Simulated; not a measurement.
# Cu2, a composed functional: a self-consistent calculation at fixed positions

Program: an electronic-structure code (development build), plane waves with its own PAW datasets. The cell is a known structure type with other elements put in, at an estimated volume. It was generated, and needn't be a real material.

## Input

Lengths are in Å, energies in eV and positions fractional. Keys for the starting density, mixing and convergence are left out.

```yaml
crystal:
  lattice:
    - [2.616873, 0.0, 0.0]
    - [-1.308437, 2.266282, 0.0]
    - [0.0, 0.0, 4.169643]
  atoms:
    - { symbol: Cu, position: [0.33333, 0.66667, 0.25] }
    - { symbol: Cu, position: [0.66666, 0.33333, 0.75] }
kpoints:
  mp_grid: { grid: [5, 5, 3], shift: [0, 0, 0] }
magnetization:
  spin_polarized: false
scf:
  occupations: { method: fermi_dirac }
hamiltonian:
  pseudopotentials: { kind: paw }
  xc:
    exchange: pbe
    correlation: pbe
    exx: { coeff: 0.252, omega: 0.226 }
basis:
  ecutwfc: 420
```

## Result

The hybrid ran on the mesh above. Its free energy and density were then corrected to a 8×8×4 mesh, by adding the change that a PBE run showed between the two meshes.

- Free energy: -13248.3327 eV per cell, -6624.1664 eV per atom (its zero depends on the PAW datasets)
- Valence electrons: 38
- k-points at the start of the run: 10
- Spin: not polarised

Electrons near each atom are the smooth valence density's integral over a sphere (radii in Å: Cu 1.40). The spheres may overlap, only waves up to 11 Å⁻¹ are summed, and the values aren't ionic charges.

| Atom | Electrons |
|---|---|
| Cu 1 | 18.79 |
| Cu 2 | 18.79 |

Long-wave Fourier components of the smooth valence density, as its integral over the cell times exp(-iG·r), in electrons:

| h k l | d, Å | Re | Im |
|---|---|---|---|
| 1 0 0 | 2.266 | -12.5 | 0.00 |
| 0 1 0 | 2.266 | -12.5 | 0.00 |
| 1 -1 0 | 2.266 | -12.5 | 0.00 |
| 0 0 2 | 2.085 | -23.6 | 0.00 |
| 1 0 1 | 1.991 | -19.7 | 0.00 |
| 1 0 -1 | 1.991 | 19.7 | 0.00 |
| 1 -1 1 | 1.991 | 19.7 | 0.00 |
| 1 -1 -1 | 1.991 | -19.7 | 0.00 |
| 0 1 1 | 1.991 | 19.7 | 0.00 |
| 0 1 -1 | 1.991 | -19.7 | 0.00 |
| 0 1 2 | 1.534 | 8.90 | 0.00 |
| 0 1 -2 | 1.534 | 8.90 | 0.00 |
| 1 0 2 | 1.534 | 8.90 | 0.00 |
| 1 0 -2 | 1.534 | 8.90 | 0.00 |

This state isn't known to be the ground state.
